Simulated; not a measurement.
# Eu2N2Cl2C, PBE: a self-consistent calculation at fixed positions

Program: an electronic-structure code (development build), plane waves with its own PAW datasets. The cell is strained, with displaced atoms. It was generated, and needn't be a real material.

## Input

Lengths are in Å, energies in eV and positions fractional. Keys for the starting density, mixing and convergence are left out.

```yaml
crystal:
  lattice:
    - [0.006278, 4.336277, 0.00893]
    - [4.806369, -2.161, -0.03121]
    - [1.045075, -0.013608, -7.238472]
  atoms:
    - { symbol: Eu, position: [0.314687, 0.66176, 0.260474] }
    - { symbol: Eu, position: [0.654981, 0.349814, 0.738394] }
    - { symbol: "N", position: [0.124818, 0.220631, 0.561868] }
    - { symbol: "N", position: [0.877731, 0.774338, 0.454254] }
    - { symbol: Cl, position: [0.35689, 0.736289, 0.866766] }
    - { symbol: Cl, position: [0.59086, 0.22408, 0.156048] }
    - { symbol: C, position: [0.979919, 0.012477, 0.504074] }
kpoints:
  mp_grid: { grid: [5, 4, 3], shift: [0.0, 0.5, 0.0] }
magnetization:
  spin_polarized: false
scf:
  occupations: { method: fermi_dirac }
  lower_state_search: "off"
hamiltonian:
  pseudopotentials: { kind: paw }
  xc: pbe
basis:
  ecutwfc: 420
```

## Result

- Free energy: -20706.5915 eV per cell, -2958.0845 eV per atom (its zero depends on the PAW datasets)
- Energy extrapolated to zero smearing: -20705.6752 eV per cell
- Valence electrons: 62
- k-points at the start of the run: 30
- Spin: not polarised

Electrons near each atom are the smooth valence density's integral over a sphere (radii in Å: Eu 1.40, N 1.02, Cl 1.28, C 1.06). The spheres may overlap, only waves up to 11 Å⁻¹ are summed, and the values aren't ionic charges.

| Atom | Electrons |
|---|---|
| Eu 1 | 14.75 |
| Eu 2 | 14.74 |
| N 3 | 5.48 |
| N 4 | 5.26 |
| Cl 5 | 6.25 |
| Cl 6 | 6.26 |
| C 7 | 5.44 |

Long-wave Fourier components of the smooth valence density, as its integral over the cell times exp(-iG·r), in electrons:

| h k l | d, Å | Re | Im |
|---|---|---|---|
| 0 0 1 | 7.232 | -6.93 | -0.03 |
| 0 1 0 | 4.756 | -9.62 | 0.41 |
| 0 1 1 | 4.276 | 12.4 | -0.93 |
| 1 0 0 | 3.951 | -9.72 | -1.96 |
| 1 -1 0 | 3.940 | -8.06 | -1.31 |
| 0 1 -1 | 3.728 | -17.3 | 2.04 |
| 0 0 2 | 3.616 | -15.7 | -0.62 |
| 1 -1 -1 | 3.559 | -24.6 | -2.98 |
| 1 0 1 | 3.555 | -23.9 | -1.82 |
| 1 0 -1 | 3.386 | 2.16 | -0.78 |
| 1 -1 1 | 3.369 | 1.58 | 3.03 |
| 0 1 2 | 3.110 | 0.09 | -0.09 |
| 1 -1 -2 | 2.755 | 19.2 | 2.91 |
| 1 0 2 | 2.748 | 18.5 | 1.22 |

This state isn't known to be the ground state.
